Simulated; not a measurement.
# Y4La4Fe4Te12, a composed functional: a self-consistent calculation at fixed positions

Program: an electronic-structure code (development build), plane waves with its own PAW datasets. The cell is a slab in vacuum. It was generated, and needn't be a real material.

## Input

Lengths are in Å, energies in eV and positions fractional. Keys for the starting density, mixing and convergence are left out.

```yaml
crystal:
  lattice:
    - [12.753712, 0.0, 0.0]
    - [-0.912751, -8.068151, 0.0]
    - [0.0, 0.0, 24.39315862]
  atoms:
    - { symbol: "Y", position: [0.652381, 0.65561, 0.47999131] }
    - { symbol: "Y", position: [0.526459, 0.749009, 0.65154164] }
    - { symbol: "Y", position: [0.145591, 0.608698, 0.4797718] }
    - { symbol: "Y", position: [0.016816, 0.749976, 0.65090473] }
    - { symbol: La, position: [0.944714, 0.042949, 0.39657344] }
    - { symbol: La, position: [0.839261, 0.179857, 0.56142898] }
    - { symbol: La, position: [0.38655, 0.109705, 0.48526877] }
    - { symbol: La, position: [0.291775, 0.246037, 0.64678642] }
    - { symbol: Fe, position: [0.680126, 0.166139, 0.42888562] }
    - { symbol: Fe, position: [0.566184, 0.297268, 0.59948255] }
    - { symbol: Fe, position: [0.239259, 0.953925, 0.36573494] }
    - { symbol: Fe, position: [0.109879, 0.062666, 0.52982449] }
    - { symbol: Te, position: [0.854829, 0.342183, 0.44836453] }
    - { symbol: Te, position: [0.74378, 0.467327, 0.61480187] }
    - { symbol: Te, position: [0.383919, 0.802987, 0.41466255] }
    - { symbol: Te, position: [0.261701, 0.917704, 0.57489326] }
    - { symbol: Te, position: [0.062823, 0.765153, 0.34845836] }
    - { symbol: Te, position: [0.950335, 0.891031, 0.51364087] }
    - { symbol: Te, position: [0.503036, 0.264697, 0.39678509] }
    - { symbol: Te, position: [0.426722, 0.444456, 0.55582586] }
    - { symbol: Te, position: [0.734299, 0.935176, 0.36545515] }
    - { symbol: Te, position: [0.607457, 0.041458, 0.54078961] }
    - { symbol: Te, position: [0.175724, 0.196377, 0.42481252] }
    - { symbol: Te, position: [0.06978, 0.317673, 0.59310556] }
kpoints:
  mp_grid: { grid: [2, 3, 1], shift: [0.5, 0.0, 0.0] }
magnetization:
  spin_polarized: false
scf:
  occupations: { method: gaussian, width: 0.0126 }
  lower_state_search: "off"
hamiltonian:
  pseudopotentials: { kind: paw }
  xc: { exchange: b88, correlation: none }
efield:
  axis: 3
  dipole_correction: true
basis:
  ecutwfc: 420
```

## Result

- Free energy: -140915.9864 eV per cell, -5871.4994 eV per atom (its zero depends on the PAW datasets)
- Energy extrapolated to zero smearing: -140915.9846 eV per cell
- Valence electrons: 344
- k-points at the start of the run: 3
- Spin: not polarised

Electrons near each atom are the smooth valence density's integral over a sphere (radii in Å: Y 1.40, La 1.40, Fe 1.40, Te 1.40). The spheres may overlap, only waves up to 11 Å⁻¹ are summed, and the values aren't ionic charges.

| Atom | Electrons |
|---|---|
| Y 1 | 8.54 |
| Y 2 | 8.56 |
| Y 3 | 8.54 |
| Y 4 | 8.54 |
| La 5 | 8.28 |
| La 6 | 8.24 |
| La 7 | 8.32 |
| La 8 | 8.13 |
| Fe 9 | 15.39 |
| Fe 10 | 15.46 |
| Fe 11 | 15.25 |
| Fe 12 | 15.59 |
| Te 13 | 14.22 |
| Te 14 | 14.13 |
| Te 15 | 14.11 |
| Te 16 | 14.19 |
| Te 17 | 14.10 |
| Te 18 | 14.28 |
| Te 19 | 14.15 |
| Te 20 | 14.20 |
| Te 21 | 14.16 |
| Te 22 | 14.17 |
| Te 23 | 14.16 |
| Te 24 | 14.14 |

Long-wave Fourier components of the smooth valence density, as its integral over the cell times exp(-iG·r), in electrons:

| h k l | d, Å | Re | Im |
|---|---|---|---|
| 0 0 1 | 24.393 | -284 | -4.10 |
| 1 0 0 | 12.673 | 0.36 | -9.66 |
| 0 0 2 | 12.197 | 141 | 5.63 |
| 1 0 1 | 11.246 | -1.88 | -4.16 |
| 1 0 -1 | 11.246 | 3.80 | 16.1 |
| 1 0 2 | 8.788 | 0.97 | 11.7 |
| 1 0 -2 | 8.788 | -4.67 | -8.85 |
| 0 0 3 | 8.131 | -1.28 | -1.18 |
| 0 1 0 | 8.068 | 58.3 | -37.1 |
| 0 1 1 | 7.660 | -34.6 | 3.60 |
| 0 1 -1 | 7.660 | -62.9 | 76.3 |
| 1 -1 0 | 7.181 | -2.80 | -43.1 |
| 1 -1 1 | 6.889 | 4.15 | 44.0 |
| 1 -1 -1 | 6.889 | 1.29 | 17.6 |

This state isn't known to be the ground state.
